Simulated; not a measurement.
# SiMg2, PBE: a self-consistent calculation at fixed positions

Program: an electronic-structure code (development build), plane waves with its own PAW datasets. The cell matches entry 1010412 of the Crystallography Open Database, at 1.035 times its volume per atom.

## Input

Lengths are in Å, energies in eV and positions fractional. Keys for the starting density, mixing and convergence are left out.

```yaml
crystal:
  lattice:
    - [0.0, 3.23271, 3.23271]
    - [3.23271, 0.0, 3.23271]
    - [3.23271, 3.23271, 0.0]
  atoms:
    - { symbol: Si, position: [0.0, 0.0, 0.0] }
    - { symbol: Mg, position: [0.25, 0.25, 0.25] }
    - { symbol: Mg, position: [0.75, 0.75, 0.75] }
kpoints:
  mp_grid: { grid: [5, 5, 5], shift: [0.0, 0.0, 0.0] }
magnetization:
  spin_polarized: false
scf:
  occupations: { method: fermi_dirac }
  lower_state_search: "off"
hamiltonian:
  pseudopotentials: { kind: paw }
  xc: pbe
basis:
  ecutwfc: 420
```

## Result

- Free energy: -4483.8148 eV per cell, -1494.6049 eV per atom (its zero depends on the PAW datasets)
- Energy extrapolated to zero smearing: -4483.8103 eV per cell
- Valence electrons: 24
- k-points at the start of the run: 10
- Spin: not polarised

Electrons near each atom are the smooth valence density's integral over a sphere (radii in Å: Si 1.40, Mg 1.40). The spheres may overlap, only waves up to 11 Å⁻¹ are summed, and the values aren't ionic charges.

| Atom | Electrons |
|---|---|
| Si 1 | 3.30 |
| Mg 2 | 8.88 |
| Mg 3 | 8.88 |

Long-wave Fourier components of the smooth valence density, as its integral over the cell times exp(-iG·r), in electrons:

| h k l | d, Å | Re | Im |
|---|---|---|---|
| 0 0 1 | 3.733 | 1.88 | 0.00 |
| 0 1 0 | 3.733 | 1.88 | 0.00 |
| 1 0 0 | 3.733 | 1.88 | 0.00 |
| 1 1 1 | 3.733 | 1.88 | 0.00 |
| 0 1 1 | 3.233 | -13.2 | 0.00 |
| 1 0 1 | 3.233 | -13.2 | 0.00 |
| 1 1 0 | 3.233 | -13.2 | 0.00 |
| 0 1 -1 | 2.286 | 12.6 | 0.00 |
| 1 0 -1 | 2.286 | 12.6 | 0.00 |
| 1 1 2 | 2.286 | 12.6 | 0.00 |
| 1 2 1 | 2.286 | 12.6 | 0.00 |
| 1 -1 0 | 2.286 | 12.6 | 0.00 |
| 2 1 1 | 2.286 | 12.6 | 0.00 |
| 0 1 2 | 1.949 | -0.12 | 0.00 |

This state isn't known to be the ground state.
